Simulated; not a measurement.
# SiSe2, a composed functional: a self-consistent calculation at fixed positions

Program: an electronic-structure code (development build), plane waves with its own PAW datasets. The cell is a known structure type with other elements put in, at an estimated volume, with no exact symmetry. It was generated, and needn't be a real material.

## Input

Lengths are in Å, energies in eV and positions fractional. Keys for the starting density, mixing and convergence are left out.

```yaml
crystal:
  lattice:
    - [4.05425539, -0.03619872, -0.03178324]
    - [-2.05847652, 3.52273519, -0.01247103]
    - [-0.04982785, -0.05134455, 6.27401252]
  atoms:
    - { symbol: Si, position: [0.024268, 0.066343, 0.002679] }
    - { symbol: Se, position: [0.391336, 0.692281, 0.247373] }
    - { symbol: Se, position: [0.698117, 0.301745, 0.709669] }
kpoints:
  mp_grid: { grid: [5, 5, 3], shift: [0.5, 0.5, 0.5] }
magnetization:
  spin_polarized: false
scf:
  occupations: { method: fermi_dirac }
  lower_state_search: "off"
hamiltonian:
  pseudopotentials: { kind: paw }
  xc: { exchange: { pbe: 0.23, b88: 0.77 }, correlation: pbesol }
basis:
  ecutwfc: 420
```

## Result

- Free energy: -11607.5527 eV per cell, -3869.1842 eV per atom (its zero depends on the PAW datasets)
- Energy extrapolated to zero smearing: -11607.5192 eV per cell
- Valence electrons: 36
- k-points at the start of the run: 38
- Spin: not polarised

Electrons near each atom are the smooth valence density's integral over a sphere (radii in Å: Si 1.40, Se 1.40). The spheres may overlap, only waves up to 11 Å⁻¹ are summed, and the values aren't ionic charges.

| Atom | Electrons |
|---|---|
| Si 1 | 2.71 |
| Se 2 | 14.72 |
| Se 3 | 14.66 |

Long-wave Fourier components of the smooth valence density, as its integral over the cell times exp(-iG·r), in electrons:

| h k l | d, Å | Re | Im |
|---|---|---|---|
| 0 0 1 | 6.273 | -0.54 | -0.46 |
| 1 -1 0 | 3.537 | -11.9 | 4.45 |
| 0 1 0 | 3.504 | -6.73 | -0.68 |
| 1 0 0 | 3.482 | -11.6 | 3.52 |
| 0 0 2 | 3.136 | -19.8 | -5.81 |
| 1 -1 -1 | 3.088 | -13.9 | 7.19 |
| 0 1 -1 | 3.081 | -18.7 | 1.86 |
| 1 -1 1 | 3.073 | 19.9 | -2.95 |
| 1 0 -1 | 3.073 | 18.7 | -7.99 |
| 0 1 1 | 3.038 | 21.9 | 2.85 |
| 1 0 1 | 3.016 | -15.2 | 2.22 |
| 0 1 -2 | 2.356 | 9.80 | -2.56 |
| 1 0 -2 | 2.356 | 5.92 | -3.43 |
| 1 -1 -2 | 2.353 | 11.7 | -7.23 |

This state isn't known to be the ground state.
